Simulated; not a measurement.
# Ni2F4, r2SCAN: a self-consistent calculation at fixed positions

Program: an electronic-structure code (development build), plane waves with its own PAW datasets. The cell is a known structure type with other elements put in, at an estimated volume. It was generated, and needn't be a real material.

## Input

Lengths are in Å, energies in eV and positions fractional. Keys for the starting density, mixing and convergence are left out.

```yaml
crystal:
  lattice:
    - [4.74176739, 0.0, 0.0]
    - [0.0, 4.74176739, 0.0]
    - [0.0, 0.0, 3.11700875]
  atoms:
    - { symbol: Ni, position: [0.0, 0.0, 0.0], spin: 2.0 }
    - { symbol: Ni, position: [0.5, 0.5, 0.5], spin: -2.0 }
    - { symbol: F, position: [0.304, 0.304, 0.0] }
    - { symbol: F, position: [0.696, 0.696, 0.0] }
    - { symbol: F, position: [0.804, 0.196, 0.5] }
    - { symbol: F, position: [0.196, 0.804, 0.5] }
kpoints:
  mp_grid: { grid: [4, 4, 6], shift: [0.0, 0.0, 0.5] }
magnetization:
  spin_polarized: true
scf:
  occupations: { method: fermi_dirac }
hamiltonian:
  pseudopotentials: { kind: paw }
  xc: r2scan
basis:
  ecutwfc: 500
```

## Result

- Free energy: -14931.4553 eV per cell, -2488.5759 eV per atom (its zero depends on the PAW datasets)
- Energy extrapolated to zero smearing: -14931.4553 eV per cell
- Valence electrons: 64
- k-points at the start of the run: 21
- Spin: collinear
- Total spin moment of the cell: about 0.0 μB

Electrons near each atom are the smooth valence density's integral over a sphere (radii in Å: Ni 1.38, F 0.96). The spheres may overlap, only waves up to 11 Å⁻¹ are summed, and the values aren't ionic charges. The spin moments are the program's own, from other spheres that don't overlap.

| Atom | Electrons | Spin moment, μB |
|---|---|---|
| Ni 1 | 17.40 | 1.72 |
| Ni 2 | 17.40 | -1.72 |
| F 3 | 6.76 | -0.03 |
| F 4 | 6.76 | -0.03 |
| F 5 | 6.76 | 0.03 |
| F 6 | 6.76 | 0.03 |

Long-wave Fourier components of the smooth valence density, as its integral over the cell times exp(-iG·r), in electrons:

| h k l | d, Å | Re | Im |
|---|---|---|---|
| 1 1 0 | 3.353 | 30.5 | 0.00 |
| 1 -1 0 | 3.353 | 30.5 | 0.00 |
| 0 1 1 | 2.605 | 18.3 | 0.00 |
| 0 1 -1 | 2.605 | 18.3 | 0.00 |
| 1 0 1 | 2.605 | 18.3 | 0.00 |
| 1 0 -1 | 2.605 | 18.3 | 0.00 |
| 0 2 0 | 2.371 | 9.14 | 0.00 |
| 2 0 0 | 2.371 | 9.14 | 0.00 |
| 1 1 1 | 2.283 | -16.2 | 0.00 |
| 1 1 -1 | 2.283 | -16.2 | 0.00 |
| 1 -1 1 | 2.283 | 16.2 | 0.00 |
| 1 -1 -1 | 2.283 | 16.2 | 0.00 |
| 1 2 0 | 2.121 | 10.1 | 0.00 |
| 1 -2 0 | 2.121 | -10.1 | 0.00 |

This state isn't known to be the ground state.
